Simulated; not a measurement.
# Y2F2O2, r2SCAN: a self-consistent calculation at fixed positions

Program: an electronic-structure code (development build), plane waves with its own PAW datasets. The cell is a slab in vacuum. It was generated, and needn't be a real material.

## Input

Lengths are in Å, energies in eV and positions fractional. Keys for the starting density, mixing and convergence are left out.

```yaml
crystal:
  lattice:
    - [6.753127, 0.0, 0.0]
    - [1.093915, 3.660195, 0.0]
    - [0.0, 0.0, 19.62990563]
  atoms:
    - { symbol: "Y", position: [0.790529, 0.102984, 0.54368517] }
    - { symbol: "Y", position: [0.295761, 0.338327, 0.45521037] }
    - { symbol: F, position: [0.183438, 0.915795, 0.52309989] }
    - { symbol: F, position: [0.927925, 0.547047, 0.47796864] }
    - { symbol: O, position: [0.423387, 0.273705, 0.56698722] }
    - { symbol: O, position: [0.644439, 0.170022, 0.43301278] }
kpoints:
  mp_grid: { grid: [3, 5, 1], shift: [0.0, 0.0, 0.0] }
magnetization:
  spin_polarized: false
scf:
  occupations: { method: fermi_dirac }
  lower_state_search: "off"
hamiltonian:
  pseudopotentials: { kind: paw }
  xc: r2scan
efield:
  axis: 3
  dipole_correction: true
  amplitude: -0.089
basis:
  ecutwfc: 500
```

## Result

- Free energy: -10479.8678 eV per cell, -1746.6446 eV per atom (its zero depends on the PAW datasets)
- Energy extrapolated to zero smearing: -10479.8595 eV per cell
- Valence electrons: 48
- k-points at the start of the run: 8
- Spin: not polarised

Electrons near each atom are the smooth valence density's integral over a sphere (radii in Å: Y 1.40, F 0.96, O 0.95). The spheres may overlap, only waves up to 11 Å⁻¹ are summed, and the values aren't ionic charges.

| Atom | Electrons |
|---|---|
| Y 1 | 8.65 |
| Y 2 | 8.74 |
| F 3 | 6.70 |
| F 4 | 6.71 |
| O 5 | 5.49 |
| O 6 | 5.52 |

Long-wave Fourier components of the smooth valence density, as its integral over the cell times exp(-iG·r), in electrons:

| h k l | d, Å | Re | Im |
|---|---|---|---|
| 0 0 1 | 19.630 | -45.4 | -0.01 |
| 0 0 2 | 9.815 | 38.1 | 0.01 |
| 0 0 3 | 6.543 | -27.9 | 0.00 |
| 1 0 0 | 6.470 | -0.70 | -1.15 |
| 1 0 1 | 6.145 | 0.12 | 1.33 |
| 1 0 -1 | 6.145 | -0.33 | 1.24 |
| 1 0 2 | 5.402 | 1.97 | -1.74 |
| 1 0 -2 | 5.402 | 2.56 | -1.56 |
| 0 0 4 | 4.907 | 16.8 | -0.02 |
| 1 0 3 | 4.601 | -5.00 | 2.26 |
| 1 0 -3 | 4.601 | -5.24 | 1.96 |
| 0 0 5 | 3.926 | -6.64 | 0.07 |
| 1 0 4 | 3.910 | 8.13 | -2.69 |
| 1 0 -4 | 3.910 | 7.57 | -2.31 |

This state isn't known to be the ground state.
